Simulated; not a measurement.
# K4H4O4, PBE: a self-consistent calculation at fixed positions

Program: an electronic-structure code (development build), plane waves with its own PAW datasets. The cell is strained, with displaced atoms. It was generated, and needn't be a real material.

## Input

Lengths are in Å, energies in eV and positions fractional. Keys for the starting density, mixing and convergence are left out.

```yaml
crystal:
  lattice:
    - [5.847399, 0.057166, -0.053765]
    - [0.038175, 3.983702, 0.033268]
    - [-2.727253, 0.03508, 7.228514]
  atoms:
    - { symbol: K, position: [0.761298, 0.258619, 0.064938] }
    - { symbol: K, position: [0.733841, 0.758635, 0.441003] }
    - { symbol: K, position: [0.236589, 0.747143, 0.946843] }
    - { symbol: K, position: [0.265417, 0.243764, 0.557181] }
    - { symbol: H, position: [0.300872, 0.149088, 0.234543] }
    - { symbol: H, position: [0.193385, 0.635382, 0.261977] }
    - { symbol: H, position: [0.695786, 0.863696, 0.763168] }
    - { symbol: H, position: [0.810734, 0.361081, 0.737749] }
    - { symbol: O, position: [0.446974, 0.269335, 0.212852] }
    - { symbol: O, position: [0.053891, 0.760006, 0.291543] }
    - { symbol: O, position: [0.551719, 0.731689, 0.788875] }
    - { symbol: O, position: [0.944146, 0.245259, 0.707327] }
kpoints:
  mp_grid: { grid: [4, 5, 3], shift: [0.5, 0.0, 0.0] }
magnetization:
  spin_polarized: false
scf:
  occupations: { method: fermi_dirac }
  lower_state_search: "off"
hamiltonian:
  pseudopotentials: { kind: paw }
  xc: pbe
total_charge: 1
basis:
  ecutwfc: 420
```

## Result

- Free energy: -8492.6617 eV per cell, -707.7218 eV per atom (its zero depends on the PAW datasets)
- Energy extrapolated to zero smearing: -8492.5118 eV per cell
- Valence electrons: 63
- k-points at the start of the run: 30
- Spin: not polarised

Electrons near each atom are the smooth valence density's integral over a sphere (radii in Å: K 1.40, H 0.66, O 0.95). The spheres may overlap, only waves up to 11 Å⁻¹ are summed, and the values aren't ionic charges.

| Atom | Electrons |
|---|---|
| K 1 | 7.87 |
| K 2 | 7.86 |
| K 3 | 7.86 |
| K 4 | 7.86 |
| H 5 | 0.88 |
| H 6 | 0.90 |
| H 7 | 0.83 |
| H 8 | 0.99 |
| O 9 | 5.66 |
| O 10 | 5.66 |
| O 11 | 5.62 |
| O 12 | 5.69 |

Long-wave Fourier components of the smooth valence density, as its integral over the cell times exp(-iG·r), in electrons:

| h k l | d, Å | Re | Im |
|---|---|---|---|
| 0 0 1 | 7.202 | -0.33 | -0.65 |
| 1 0 0 | 5.451 | -0.31 | 0.01 |
| 1 0 -1 | 5.383 | -3.27 | -0.18 |
| 0 1 0 | 3.983 | -0.65 | -0.05 |
| 1 0 1 | 3.743 | -3.14 | -0.15 |
| 1 0 -2 | 3.678 | -0.27 | -0.48 |
| 0 0 2 | 3.601 | -2.59 | -0.53 |
| 0 1 1 | 3.511 | -1.20 | 0.25 |
| 0 1 -1 | 3.460 | -1.04 | 0.29 |
| 1 1 0 | 3.253 | 1.03 | -0.07 |
| 1 1 -1 | 3.219 | 1.00 | 0.22 |
| 1 -1 -1 | 3.185 | -1.16 | -0.32 |
| 1 -1 0 | 3.179 | 0.71 | -0.15 |
| 2 0 -1 | 2.923 | 0.19 | -0.53 |

This state isn't known to be the ground state.
